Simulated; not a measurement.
# RhGd, PBE: a self-consistent calculation at fixed positions

Program: an electronic-structure code (development build), plane waves with its own PAW datasets. The cell is a known structure type with other elements put in, then strained and with its atoms displaced. It was generated, and needn't be a real material.

## Input

Lengths are in Å, energies in eV and positions fractional. Keys for the starting density, mixing and convergence are left out.

```yaml
crystal:
  lattice:
    - [3.46763, -0.013862, -0.004015]
    - [-0.013862, 3.458263, 0.031757]
    - [-0.004501, 0.035604, 3.838194]
  atoms:
    - { symbol: Rh, position: [0.984974, 0.981389, 0.033684], spin: 1.0 }
    - { symbol: Gd, position: [0.485709, 0.512236, 0.494021], spin: -7.0 }
kpoints:
  mp_grid: { grid: [5, 5, 5], shift: [0.0, 0.0, 0.0] }
magnetization:
  spin_polarized: true
scf:
  occupations: { method: fermi_dirac }
hamiltonian:
  pseudopotentials: { kind: paw }
  xc: pbe
basis:
  ecutwfc: 420
```

## Result

- Free energy: -15736.4854 eV per cell, -7868.2427 eV per atom (its zero depends on the PAW datasets)
- Energy extrapolated to zero smearing: -15736.4701 eV per cell
- Valence electrons: 35
- k-points at the start of the run: 63
- Spin: collinear
- Total spin moment of the cell: about -7.0 μB

Electrons near each atom are the smooth valence density's integral over a sphere (radii in Å: Rh 1.40, Gd 1.40). The spheres may overlap, only waves up to 11 Å⁻¹ are summed, and the values aren't ionic charges. The spin moments are the program's own, from other spheres that don't overlap.

| Atom | Electrons | Spin moment, μB |
|---|---|---|
| Rh 1 | 16.09 | 0.08 |
| Gd 2 | 15.72 | -6.96 |

Long-wave Fourier components of the smooth valence density, as its integral over the cell times exp(-iG·r), in electrons:

| h k l | d, Å | Re | Im |
|---|---|---|---|
| 0 0 1 | 3.838 | 0.07 | -3.19 |
| 1 0 0 | 3.467 | 0.32 | 0.09 |
| 0 1 0 | 3.458 | 0.28 | 2.31 |
| 0 1 1 | 2.593 | 18.3 | -1.25 |
| 1 0 -1 | 2.576 | 17.8 | 3.27 |
| 1 0 1 | 2.570 | 18.0 | 0.04 |
| 0 1 -1 | 2.546 | 17.4 | 1.95 |
| 1 -1 0 | 2.458 | 17.2 | 1.21 |
| 1 1 0 | 2.439 | 17.0 | 1.94 |
| 1 -1 -1 | 2.084 | 0.00 | 0.42 |
| 1 1 1 | 2.069 | 0.08 | -0.34 |
| 1 -1 1 | 2.056 | 0.01 | -2.98 |
| 1 1 -1 | 2.048 | -0.54 | 2.97 |
| 0 0 2 | 1.919 | 11.7 | -2.11 |

This state isn't known to be the ground state.
